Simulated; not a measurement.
# ClLuO4Bi2, r2SCAN: a self-consistent calculation at fixed positions

Program: an electronic-structure code (development build), plane waves with its own PAW datasets. The cell is disordered. It was generated, and needn't be a real material.

## Input

Lengths are in Å, energies in eV and positions fractional. Keys for the starting density, mixing and convergence are left out.

```yaml
crystal:
  lattice:
    - [5.340981, -1.289688, -0.296821]
    - [-0.07079, 4.79114, 1.249062]
    - [-0.284783, 0.418661, 5.669614]
  atoms:
    - { symbol: Cl, position: [0.768079, 0.800524, 0.053483] }
    - { symbol: Lu, position: [0.256204, 0.631895, 0.248812] }
    - { symbol: O, position: [0.862301, 0.22345, 0.117949] }
    - { symbol: O, position: [0.438644, 0.382597, 0.729617] }
    - { symbol: O, position: [0.548556, 0.356378, 0.072706] }
    - { symbol: O, position: [0.214496, 0.047799, 0.450596] }
    - { symbol: Bi, position: [0.673925, 0.115947, 0.521196] }
    - { symbol: Bi, position: [0.941335, 0.615106, 0.71823] }
kpoints:
  mp_grid: { grid: [4, 4, 4], shift: [0.5, 0.5, 0.5] }
magnetization:
  spin_polarized: false
scf:
  occupations: { method: fermi_dirac }
  lower_state_search: "off"
hamiltonian:
  pseudopotentials: { kind: paw }
  xc: r2scan
basis:
  ecutwfc: 500
```

## Result

- Free energy: -42914.2098 eV per cell, -5364.2762 eV per atom (its zero depends on the PAW datasets)
- Energy extrapolated to zero smearing: -42914.1289 eV per cell
- Valence electrons: 86
- k-points at the start of the run: 32
- Spin: not polarised

Electrons near each atom are the smooth valence density's integral over a sphere (radii in Å: Cl 1.28, Lu 1.40, O 0.95, Bi 1.40). The spheres may overlap, only waves up to 11 Å⁻¹ are summed, and the values aren't ionic charges.

| Atom | Electrons |
|---|---|
| Cl 1 | 6.26 |
| Lu 2 | 22.50 |
| O 3 | 5.46 |
| O 4 | 5.39 |
| O 5 | 5.39 |
| O 6 | 5.50 |
| Bi 7 | 12.67 |
| Bi 8 | 12.74 |

Long-wave Fourier components of the smooth valence density, as its integral over the cell times exp(-iG·r), in electrons:

| h k l | d, Å | Re | Im |
|---|---|---|---|
| 0 0 1 | 5.382 | -5.70 | -12.5 |
| 1 0 0 | 5.317 | -0.13 | -2.93 |
| 0 1 0 | 4.561 | -13.5 | 5.26 |
| 0 1 1 | 4.161 | -3.17 | 6.18 |
| 1 -1 0 | 3.937 | -17.1 | 2.28 |
| 1 0 -1 | 3.862 | 19.6 | 0.14 |
| 1 -1 -1 | 3.744 | -12.5 | -9.50 |
| 1 0 1 | 3.708 | -17.7 | 7.55 |
| 1 1 0 | 3.126 | 13.4 | 23.3 |
| 0 1 -1 | 3.051 | -16.7 | 0.43 |
| 1 1 1 | 2.950 | 4.79 | -23.0 |
| 1 -1 1 | 2.809 | 25.6 | 12.9 |
| 0 1 2 | 2.707 | 22.0 | -14.2 |
| 0 0 2 | 2.691 | -11.2 | -12.7 |

This state isn't known to be the ground state.
